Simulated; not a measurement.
# In2Br2, PBE: a self-consistent calculation at fixed positions

Program: an electronic-structure code (development build), plane waves with its own PAW datasets. The cell is strained, with displaced atoms. It was generated, and needn't be a real material.

## Input

Lengths are in Å, energies in eV and positions fractional. Keys for the starting density, mixing and convergence are left out.

```yaml
crystal:
  lattice:
    - [4.467026, -0.059093, 0.022399]
    - [2.315594, -6.189974, -0.01668]
    - [-0.023755, -0.021286, -4.585631]
  atoms:
    - { symbol: In, position: [0.39347, 0.240311, 0.743512] }
    - { symbol: In, position: [0.637561, 0.751181, 0.246962] }
    - { symbol: Br, position: [0.164129, 0.668507, 0.74469] }
    - { symbol: Br, position: [0.813708, 0.324175, 0.247224] }
kpoints:
  mp_grid: { grid: [4, 3, 4], shift: [0.0, 0.5, 0.5] }
magnetization:
  spin_polarized: false
scf:
  occupations: { method: fermi_dirac }
  lower_state_search: "off"
hamiltonian:
  pseudopotentials: { kind: paw }
  xc: pbe
basis:
  ecutwfc: 420
```

## Result

- Free energy: -16764.3167 eV per cell, -4191.0792 eV per atom (its zero depends on the PAW datasets)
- Energy extrapolated to zero smearing: -16764.3166 eV per cell
- Valence electrons: 40
- k-points at the start of the run: 24
- Spin: not polarised

Electrons near each atom are the smooth valence density's integral over a sphere (radii in Å: In 1.40, Br 1.40). The spheres may overlap, only waves up to 11 Å⁻¹ are summed, and the values aren't ionic charges.

| Atom | Electrons |
|---|---|
| In 1 | 11.33 |
| In 2 | 11.32 |
| Br 3 | 6.11 |
| Br 4 | 6.11 |

Long-wave Fourier components of the smooth valence density, as the integral over the cell of the density times exp(-iG·r), in electrons:

| h k l | d, Å | Re | Im |
|---|---|---|---|
| 0 1 0 | 6.159 | -4.48 | -0.10 |
| 0 0 1 | 4.585 | -0.29 | -0.01 |
| 1 1 0 | 4.234 | -8.58 | 1.44 |
| 1 0 0 | 4.163 | -9.61 | 1.59 |
| 0 1 1 | 3.695 | 10.7 | 0.66 |
| 0 1 -1 | 3.662 | -10.6 | 0.04 |
| 1 1 -1 | 3.121 | 15.9 | -0.75 |
| 1 0 -1 | 3.102 | -16.0 | 1.10 |
| 1 1 1 | 3.101 | -15.7 | -0.17 |
| 0 2 0 | 3.079 | -18.5 | -0.97 |
| 1 2 0 | 3.063 | 4.27 | -1.14 |
| 1 0 1 | 3.063 | 16.0 | -0.21 |
| 1 -1 0 | 2.983 | 4.20 | -1.50 |
| 0 2 1 | 2.567 | 4.51 | 0.34 |

This state isn't known to be the ground state.
